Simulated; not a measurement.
# C8Ca4, a composed functional: a self-consistent calculation at fixed positions

Program: an electronic-structure code (development build), plane waves with its own PAW datasets. The cell is strained, with displaced atoms. It was generated, and needn't be a real material.

## Input

Lengths are in Å, energies in eV and positions fractional. Keys for the starting density, mixing and convergence are left out.

```yaml
crystal:
  lattice:
    - [4.22961172, 6.08100756, -0.02894758]
    - [4.20691196, -6.07958582, -0.00631344]
    - [0.1886918, 0.24720122, -3.98799542]
  atoms:
    - { symbol: C, position: [0.31424613, 0.06447899, 0.81971425] }
    - { symbol: C, position: [0.69383925, 0.9375742, 0.19471205] }
    - { symbol: Ca, position: [0.5081016, 0.23455333, 0.28249249] }
    - { symbol: Ca, position: [0.48692611, 0.7661478, 0.70507905] }
    - { symbol: Ca, position: [0.98103178, 0.76797384, 0.21243235] }
    - { symbol: Ca, position: [0.01312839, 0.22724799, 0.78209647] }
    - { symbol: C, position: [0.18670471, 0.94090327, 0.68453515] }
    - { symbol: C, position: [0.80821203, 0.05781428, 0.33707104] }
    - { symbol: C, position: [0.74641692, 0.42557758, 0.67463795] }
    - { symbol: C, position: [0.24692543, 0.55775092, 0.31287463] }
    - { symbol: C, position: [0.74572285, 0.56853325, 0.80983448] }
    - { symbol: C, position: [0.24599517, 0.42923967, 0.20510624] }
kpoints:
  mp_grid: { grid: [3, 3, 5], shift: [0.0, 0.5, 0.5] }
magnetization:
  spin_polarized: false
scf:
  occupations: { method: fermi_dirac, width: 0.0202 }
  lower_state_search: "off"
hamiltonian:
  pseudopotentials: { kind: paw }
  xc: { exchange: r2scan, correlation: pbe }
basis:
  ecutwfc: 500
```

## Result

- Free energy: -9297.4330 eV per cell, -774.7861 eV per atom (its zero depends on the PAW datasets)
- Energy extrapolated to zero smearing: -9297.4330 eV per cell
- Valence electrons: 72
- k-points at the start of the run: 23
- Spin: not polarised

Electrons near each atom are the smooth valence density's integral over a sphere (radii in Å: C 1.06, Ca 1.40). The spheres may overlap, only waves up to 11 Å⁻¹ are summed, and the values aren't ionic charges.

| Atom | Electrons |
|---|---|
| C 1 | 4.37 |
| C 2 | 4.50 |
| Ca 3 | 8.38 |
| Ca 4 | 8.34 |
| Ca 5 | 8.35 |
| Ca 6 | 8.36 |
| C 7 | 4.37 |
| C 8 | 4.51 |
| C 9 | 4.43 |
| C 10 | 4.86 |
| C 11 | 4.43 |
| C 12 | 4.86 |

Long-wave Fourier components of the smooth valence density, as its integral over the cell times exp(-iG·r), in electrons:

| h k l | d, Å | Re | Im |
|---|---|---|---|
| 0 1 0 | 6.925 | 4.06 | -0.40 |
| 1 0 0 | 6.917 | -0.05 | 0.14 |
| 1 -1 0 | 6.068 | 1.44 | 0.16 |
| 1 1 0 | 4.213 | -0.34 | 0.43 |
| 0 0 1 | 3.987 | -1.43 | -0.30 |
| 1 -2 0 | 3.648 | 0.54 | -0.08 |
| 2 -1 0 | 3.645 | 7.05 | 0.48 |
| 1 0 1 | 3.578 | 4.63 | -0.30 |
| 0 1 1 | 3.464 | 0.17 | 0.62 |
| 0 2 0 | 3.462 | -9.50 | 0.11 |
| 2 0 0 | 3.458 | 5.33 | 0.37 |
| 0 1 -1 | 3.446 | 0.07 | -0.54 |
| 1 -1 1 | 3.434 | -1.11 | -1.61 |
| 1 0 -1 | 3.342 | 2.75 | -0.34 |

This state isn't known to be the ground state.
